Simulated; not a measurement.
# B2Cu2Lu2, r2SCAN +U: a self-consistent calculation at fixed positions

Program: an electronic-structure code (development build), plane waves with its own PAW datasets. The cell is a known structure type with other elements put in, at an estimated volume. It was generated, and needn't be a real material.

## Input

Lengths are in Å, energies in eV and positions fractional. Keys for the starting density, mixing and convergence are left out.

```yaml
crystal:
  lattice:
    - [1.944437, 3.367858, 0.0]
    - [-1.944437, 3.367858, 0.0]
    - [0.0, 0.0, 6.628975]
  atoms:
    - { symbol: B, position: [0.3333, 0.3334, 0.75] }
    - { symbol: B, position: [0.6666, 0.6667, 0.25] }
    - { symbol: Cu, position: [0.3333, 0.3334, 0.25] }
    - { symbol: Cu, position: [0.6666, 0.6667, 0.75] }
    - { symbol: Lu, position: [0.0, 0.0, 0.0] }
    - { symbol: Lu, position: [0.0, 0.0, 0.5] }
kpoints:
  mp_grid: { grid: [5, 5, 3], shift: [0.0, 0.0, 0.0] }
magnetization:
  spin_polarized: false
scf:
  occupations: { method: gaussian, width: 0.0152 }
  lower_state_search: "off"
hamiltonian:
  pseudopotentials: { kind: paw }
  xc: r2scan
  hubbard:
    projectors: all-electron-ortho-atomic
    sites: [{ species: Cu, l: d, u_eff: 4.98 }]
basis:
  ecutwfc: 500
```

## Result

- Free energy: -43062.3738 eV per cell, -7177.0623 eV per atom (its zero depends on the PAW datasets)
- Energy extrapolated to zero smearing: -43062.3735 eV per cell
- Valence electrons: 94
- k-points at the start of the run: 18
- Spin: not polarised

Electrons near each atom are the smooth valence density's integral over a sphere (radii in Å: B 1.15, Cu 1.40, Lu 1.40). The spheres may overlap, only waves up to 11 Å⁻¹ are summed, and the values aren't ionic charges.

| Atom | Electrons |
|---|---|
| B 1 | 2.66 |
| B 2 | 2.66 |
| Cu 3 | 18.97 |
| Cu 4 | 18.97 |
| Lu 5 | 22.93 |
| Lu 6 | 22.93 |

Eigenvalues of the Hubbard occupation matrices (for one spin):

- Cu 3 3d: 0.96 0.96 0.97 0.98 0.98
- Cu 4 3d: 0.96 0.96 0.97 0.98 0.98

Long-wave Fourier components of the smooth valence density, as its integral over the cell times exp(-iG·r), in electrons:

| h k l | d, Å | Re | Im |
|---|---|---|---|
| 0 1 0 | 3.368 | 19.6 | 0.01 |
| 1 0 0 | 3.368 | 19.6 | -0.01 |
| 1 1 0 | 3.368 | 19.6 | 0.00 |
| 0 0 2 | 3.314 | 2.52 | 0.00 |
| 0 1 1 | 3.003 | -22.9 | 0.01 |
| 0 1 -1 | 3.003 | 22.9 | -0.01 |
| 1 0 1 | 3.003 | -22.9 | -0.01 |
| 1 0 -1 | 3.003 | 22.9 | 0.01 |
| 1 1 1 | 3.003 | 22.9 | 0.00 |
| 1 1 -1 | 3.003 | -22.9 | 0.00 |
| 0 1 2 | 2.362 | 42.8 | 0.00 |
| 0 1 -2 | 2.362 | 42.8 | 0.00 |
| 1 0 2 | 2.362 | 42.8 | 0.00 |
| 1 0 -2 | 2.362 | 42.8 | 0.00 |

This state isn't known to be the ground state.
